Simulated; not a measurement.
# In2Ho4, r2SCAN: a self-consistent calculation at fixed positions

Program: an electronic-structure code (development build), plane waves with its own PAW datasets. The cell is a known structure type with other elements put in, at an estimated volume. It was generated, and needn't be a real material.

## Input

Lengths are in Å, energies in eV and positions fractional. Keys for the starting density, mixing and convergence are left out.

```yaml
crystal:
  lattice:
    - [5.206348, 0.0, 0.0]
    - [-2.603174, 4.508834, 0.0]
    - [0.0, 0.0, 6.498077]
  atoms:
    - { symbol: In, position: [0.3333, 0.6667, 0.25] }
    - { symbol: In, position: [0.6666, 0.3333, 0.75] }
    - { symbol: Ho, position: [0.3333, 0.6667, 0.75] }
    - { symbol: Ho, position: [0.6666, 0.3333, 0.25] }
    - { symbol: Ho, position: [0.0, 0.0, 0.0] }
    - { symbol: Ho, position: [0.0, 0.0, 0.5] }
kpoints:
  mp_grid: { grid: [4, 4, 3], shift: [0.0, 0.0, 0.5] }
magnetization:
  spin_polarized: false
scf:
  occupations: { method: fermi_dirac, width: 0.0137 }
  lower_state_search: standard
hamiltonian:
  pseudopotentials: { kind: paw }
  xc: r2scan
basis:
  ecutwfc: 500
```

## Result

- Free energy: -56537.2131 eV per cell, -9422.8688 eV per atom (its zero depends on the PAW datasets)
- Energy extrapolated to zero smearing: -56537.1835 eV per cell
- Valence electrons: 110
- k-points at the start of the run: 26 (the crystal's symmetry wasn't imposed)
- Spin: not polarised

Electrons near each atom are the smooth valence density's integral over a sphere (radii in Å: In 1.40, Ho 1.40). The spheres may overlap, only waves up to 11 Å⁻¹ are summed, and the values aren't ionic charges.

| Atom | Electrons |
|---|---|
| In 1 | 11.68 |
| In 2 | 11.68 |
| Ho 3 | 18.99 |
| Ho 4 | 18.99 |
| Ho 5 | 18.96 |
| Ho 6 | 18.96 |

Long-wave Fourier components of the smooth valence density, as its integral over the cell times exp(-iG·r), in electrons:

| h k l | d, Å | Re | Im |
|---|---|---|---|
| 0 1 0 | 4.509 | 6.72 | 0.00 |
| 1 0 0 | 4.509 | 6.70 | -0.01 |
| 1 -1 0 | 4.509 | 6.70 | -0.01 |
| 0 1 1 | 3.704 | -11.0 | 0.00 |
| 0 1 -1 | 3.704 | 11.0 | 0.00 |
| 1 0 1 | 3.704 | 11.0 | 0.00 |
| 1 0 -1 | 3.704 | -11.0 | 0.00 |
| 1 -1 1 | 3.704 | -11.0 | 0.00 |
| 1 -1 -1 | 3.704 | 11.0 | 0.00 |
| 0 0 2 | 3.249 | -16.3 | 0.00 |
| 0 1 2 | 2.636 | 43.5 | 0.00 |
| 0 1 -2 | 2.636 | 43.5 | 0.00 |
| 1 0 2 | 2.636 | 43.5 | 0.01 |
| 1 0 -2 | 2.636 | 43.5 | 0.01 |

A later search on this cell and these settings reached a state 1.3 meV per atom lower, so the state above isn't the ground state.
